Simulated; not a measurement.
# K, r2SCAN: a self-consistent calculation at fixed positions

Program: an electronic-structure code (development build), plane waves with its own PAW datasets. The system is an isolated atom, molecule or cluster in a periodic box.

## Input

Lengths are in Å, energies in eV and positions fractional. Keys for the starting density, mixing and convergence are left out.

```yaml
crystal:
  lattice:
    - [9.69043, 0.0, 0.0]
    - [0.0, 8.366518, 0.0]
    - [0.0, 0.0, 9.90722]
  atoms:
    - { symbol: K, position: [0.122747, 0.02033, 0.724965] }
kpoints:
  mp_grid: { grid: [1, 1, 1], shift: [0.0, 0.0, 0.0] }
magnetization:
  spin_polarized: false
scf:
  occupations: { method: fermi_dirac }
  lower_state_search: "off"
hamiltonian:
  pseudopotentials: { kind: paw }
  xc: r2scan
basis:
  ecutwfc: 500
```

## Result

- Free energy: -1541.7039 eV per cell, -1541.7039 eV per atom (its zero depends on the PAW datasets)
- Energy extrapolated to zero smearing: -1541.6346 eV per cell
- Valence electrons: 9
- k-points at the start of the run: 1
- Spin: not polarised

Electrons near each atom are the smooth valence density's integral over a sphere (radii in Å: K 1.40). The spheres may overlap, only waves up to 11 Å⁻¹ are summed, and the values aren't ionic charges.

| Atom | Electrons |
|---|---|
| K 1 | 7.78 |

Long-wave Fourier components of the smooth valence density, as its integral over the cell times exp(-iG·r), in electrons:

| h k l | d, Å | Re | Im |
|---|---|---|---|
| 0 0 1 | 9.907 | -1.28 | 8.06 |
| 1 0 0 | 9.690 | 5.82 | -5.66 |
| 0 1 0 | 8.367 | 7.77 | -1.00 |
| 1 0 1 | 6.928 | 4.36 | 6.19 |
| 1 0 -1 | 6.928 | -6.06 | -4.53 |
| 0 1 1 | 6.392 | -0.22 | 7.37 |
| 0 1 -1 | 6.392 | -2.07 | -7.07 |
| 1 1 0 | 6.333 | 4.57 | -5.75 |
| 1 -1 0 | 6.333 | 5.88 | -4.41 |
| 1 1 1 | 5.336 | 4.71 | 5.14 |
| 1 1 -1 | 5.336 | -6.07 | -3.43 |
| 1 -1 1 | 5.336 | 3.26 | 6.17 |
| 1 -1 -1 | 5.336 | -5.01 | -4.86 |
| 0 0 2 | 4.954 | -6.49 | -2.11 |

This state isn't known to be the ground state.
